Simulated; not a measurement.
# AsLi, a composed functional: a self-consistent calculation at fixed positions

Program: an electronic-structure code (development build), plane waves with its own PAW datasets. The cell is a known structure type with other elements put in, at an estimated volume. It was generated, and needn't be a real material.

## Input

Lengths are in Å, energies in eV and positions fractional. Keys for the starting density, mixing and convergence are left out.

```yaml
crystal:
  lattice:
    - [3.196783, 0.0, 0.0]
    - [0.0, 3.196783, 0.0]
    - [0.0, 0.0, 3.196783]
  atoms:
    - { symbol: As, position: [0.5, 0.5, 0.5] }
    - { symbol: Li, position: [0.0, 0.0, 0.0] }
kpoints:
  mp_grid: { grid: [4, 4, 4], shift: [0, 0, 0] }
magnetization:
  spin_polarized: false
scf:
  occupations: { method: fermi_dirac, width: 0.0865 }
hamiltonian:
  pseudopotentials: { kind: paw }
  xc:
    exchange: pbe
    correlation: pbe
    exx: { coeff: 0.323, omega: 0.259 }
basis:
  ecutwfc: 420
```

## Result

The hybrid ran on the mesh above. Its free energy and density were then corrected to a 6×6×6 mesh, by adding the change that a PBE run showed between the two meshes.

- Free energy: -5063.0662 eV per cell, -2531.5331 eV per atom (its zero depends on the PAW datasets)
- Valence electrons: 18
- k-points at the start of the run: 10
- Spin: not polarised

Electrons near each atom are the smooth valence density's integral over a sphere (radii in Å: As 1.40, Li 1.40). The spheres may overlap, only waves up to 11 Å⁻¹ are summed, and the values aren't ionic charges.

| Atom | Electrons |
|---|---|
| As 1 | 13.83 |
| Li 2 | 2.81 |

Long-wave Fourier components of the smooth valence density, as the integral over the cell of the density times exp(-iG·r), in electrons:

| h k l | d, Å | Re | Im |
|---|---|---|---|
| 0 0 1 | 3.197 | -8.52 | 0.00 |
| 0 1 0 | 3.197 | -8.52 | 0.00 |
| 1 0 0 | 3.197 | -8.52 | 0.00 |
| 0 1 1 | 2.260 | 9.57 | 0.00 |
| 0 1 -1 | 2.260 | 9.57 | 0.00 |
| 1 0 1 | 2.260 | 9.57 | 0.00 |
| 1 0 -1 | 2.260 | 9.57 | 0.00 |
| 1 1 0 | 2.260 | 9.57 | 0.00 |
| 1 -1 0 | 2.260 | 9.57 | 0.00 |
| 1 1 1 | 1.846 | -5.10 | 0.00 |
| 1 1 -1 | 1.846 | -5.10 | 0.00 |
| 1 -1 1 | 1.846 | -5.10 | 0.00 |
| 1 -1 -1 | 1.846 | -5.10 | 0.00 |
| 0 0 2 | 1.598 | 6.88 | 0.00 |

This state isn't known to be the ground state.
